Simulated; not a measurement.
# H4Ti2Ta2, PBE: a self-consistent calculation at fixed positions

Program: an electronic-structure code (development build), plane waves with its own PAW datasets. The cell is a known structure type with other elements put in, at an estimated volume. It was generated, and needn't be a real material.

## Input

Lengths are in Å, energies in eV and positions fractional. Keys for the starting density, mixing and convergence are left out.

```yaml
crystal:
  lattice:
    - [4.957777, 0.0, 0.0]
    - [-0.607075, 4.908799, 0.0]
    - [0.0, 0.0, 2.985407]
  atoms:
    - { symbol: H, position: [0.0, 0.0, 0.0] }
    - { symbol: Ti, position: [0.274, 0.231, 0.5] }
    - { symbol: Ti, position: [0.726, 0.769, 0.5] }
    - { symbol: H, position: [0.5, 0.0, 0.0] }
    - { symbol: H, position: [0.0, 0.5, 0.5] }
    - { symbol: H, position: [0.5, 0.5, 0.0] }
    - { symbol: Ta, position: [0.2, 0.736, 0.0] }
    - { symbol: Ta, position: [0.8, 0.264, 0.0] }
kpoints:
  mp_grid: { grid: [4, 4, 6], shift: [0.5, 0.0, 0.0] }
magnetization:
  spin_polarized: false
scf:
  occupations: { method: fermi_dirac }
  lower_state_search: "off"
hamiltonian:
  pseudopotentials: { kind: paw }
  xc: pbe
total_charge: -1
basis:
  ecutwfc: 420
```

## Result

- Free energy: -24910.9145 eV per cell, -3113.8643 eV per atom (its zero depends on the PAW datasets)
- Energy extrapolated to zero smearing: -24910.8550 eV per cell
- Valence electrons: 55
- k-points at the start of the run: 32
- Spin: not polarised

Electrons near each atom are the smooth valence density's integral over a sphere (radii in Å: H 0.66, Ti 1.40, Ta 1.40). The spheres may overlap, only waves up to 11 Å⁻¹ are summed, and the values aren't ionic charges.

| Atom | Electrons |
|---|---|
| H 1 | 0.83 |
| Ti 2 | 11.35 |
| Ti 3 | 11.35 |
| H 4 | 0.76 |
| H 5 | 0.75 |
| H 6 | 0.71 |
| Ta 7 | 11.81 |
| Ta 8 | 11.81 |

Long-wave Fourier components of the smooth valence density, as its integral over the cell times exp(-iG·r), in electrons:

| h k l | d, Å | Re | Im |
|---|---|---|---|
| 1 0 0 | 4.920 | 3.24 | 0.00 |
| 0 1 0 | 4.909 | 0.61 | 0.00 |
| 1 -1 0 | 3.710 | 0.37 | 0.00 |
| 1 1 0 | 3.280 | -2.20 | 0.00 |
| 0 0 1 | 2.985 | -0.32 | 0.00 |
| 1 0 1 | 2.552 | 4.17 | 0.00 |
| 1 0 -1 | 2.552 | 4.17 | 0.00 |
| 0 1 1 | 2.551 | -1.35 | 0.00 |
| 0 1 -1 | 2.551 | -1.35 | 0.00 |
| 2 0 0 | 2.460 | -17.7 | 0.00 |
| 0 2 0 | 2.454 | -19.6 | 0.00 |
| 1 -1 1 | 2.326 | -19.0 | 0.00 |
| 1 -1 -1 | 2.326 | -19.0 | 0.00 |
| 2 -1 0 | 2.316 | -9.27 | 0.00 |

This state isn't known to be the ground state.
